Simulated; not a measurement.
# Os2As2BaHo2NiO5, PBE: a self-consistent calculation at fixed positions

Program: an electronic-structure code (development build), plane waves with its own PAW datasets. The cell is a stack of two films. It was generated, and needn't be a real material.

## Input

Lengths are in Å, energies in eV and positions fractional. Keys for the starting density, mixing and convergence are left out.

```yaml
crystal:
  lattice:
    - [5.425757, 0.001936, 0.018283]
    - [0.001316, 3.690305, -0.001873]
    - [0.032965, -0.004969, 9.810797]
  atoms:
    - { symbol: Os, position: [0.706131, 0.915411, 0.071735] }
    - { symbol: Os, position: [0.211945, 0.493335, 0.280841] }
    - { symbol: As, position: [0.193614, 0.017838, 0.080543] }
    - { symbol: As, position: [0.707133, 0.466889, 0.274523] }
    - { symbol: Ba, position: [0.94099, 0.886987, 0.469206] }
    - { symbol: Ho, position: [0.904073, 0.456366, 0.811863] }
    - { symbol: Ho, position: [0.414929, 0.052999, 0.719833] }
    - { symbol: Ni, position: [0.403813, 0.506091, 0.467488] }
    - { symbol: O, position: [0.135103, 0.495669, 0.660735] }
    - { symbol: O, position: [0.614064, 0.481457, 0.649733] }
    - { symbol: O, position: [0.104878, 0.013054, 0.881327] }
    - { symbol: O, position: [0.695323, 0.972129, 0.90747] }
    - { symbol: O, position: [0.391712, 0.009996, 0.478769] }
kpoints:
  mp_grid: { grid: [4, 5, 2], shift: [0.0, 0.5, 0.0] }
magnetization:
  spin_polarized: false
scf:
  occupations: { method: fermi_dirac }
  lower_state_search: "off"
hamiltonian:
  pseudopotentials: { kind: paw }
  xc: pbe
basis:
  ecutwfc: 420
```

## Result

- Free energy: -69740.6507 eV per cell, -5364.6654 eV per atom (its zero depends on the PAW datasets)
- Energy extrapolated to zero smearing: -69739.9502 eV per cell
- Valence electrons: 162
- k-points at the start of the run: 22
- Spin: not polarised

Electrons near each atom are the smooth valence density's integral over a sphere (radii in Å: Os 1.40, As 1.40, Ba 1.40, Ho 1.40, Ni 1.38, O 0.95). The spheres may overlap, only waves up to 11 Å⁻¹ are summed, and the values aren't ionic charges.

| Atom | Electrons |
|---|---|
| Os 1 | 15.55 |
| Os 2 | 14.97 |
| As 3 | 14.07 |
| As 4 | 14.22 |
| Ba 5 | 7.65 |
| Ho 6 | 19.58 |
| Ho 7 | 19.27 |
| Ni 8 | 18.74 |
| O 9 | 5.75 |
| O 10 | 5.74 |
| O 11 | 5.74 |
| O 12 | 6.02 |
| O 13 | 5.73 |

Long-wave Fourier components of the smooth valence density, as its integral over the cell times exp(-iG·r), in electrons:

| h k l | d, Å | Re | Im |
|---|---|---|---|
| 0 0 1 | 9.811 | -4.27 | 6.29 |
| 1 0 0 | 5.426 | -9.22 | -7.77 |
| 0 0 2 | 4.905 | -13.5 | 4.11 |
| 1 0 1 | 4.761 | 19.4 | 20.3 |
| 1 0 -1 | 4.734 | 24.7 | 16.1 |
| 0 1 0 | 3.690 | -8.15 | -4.69 |
| 1 0 2 | 3.651 | -14.4 | 6.18 |
| 1 0 -2 | 3.627 | -0.37 | -17.2 |
| 0 1 -1 | 3.455 | 23.4 | -10.4 |
| 0 1 1 | 3.453 | 40.4 | 12.7 |
| 0 0 3 | 3.270 | -6.35 | -22.2 |
| 1 1 0 | 3.052 | -13.1 | -7.60 |
| 1 -1 0 | 3.050 | -2.24 | -10.3 |
| 0 1 -2 | 2.950 | 22.1 | 34.9 |

This state isn't known to be the ground state.
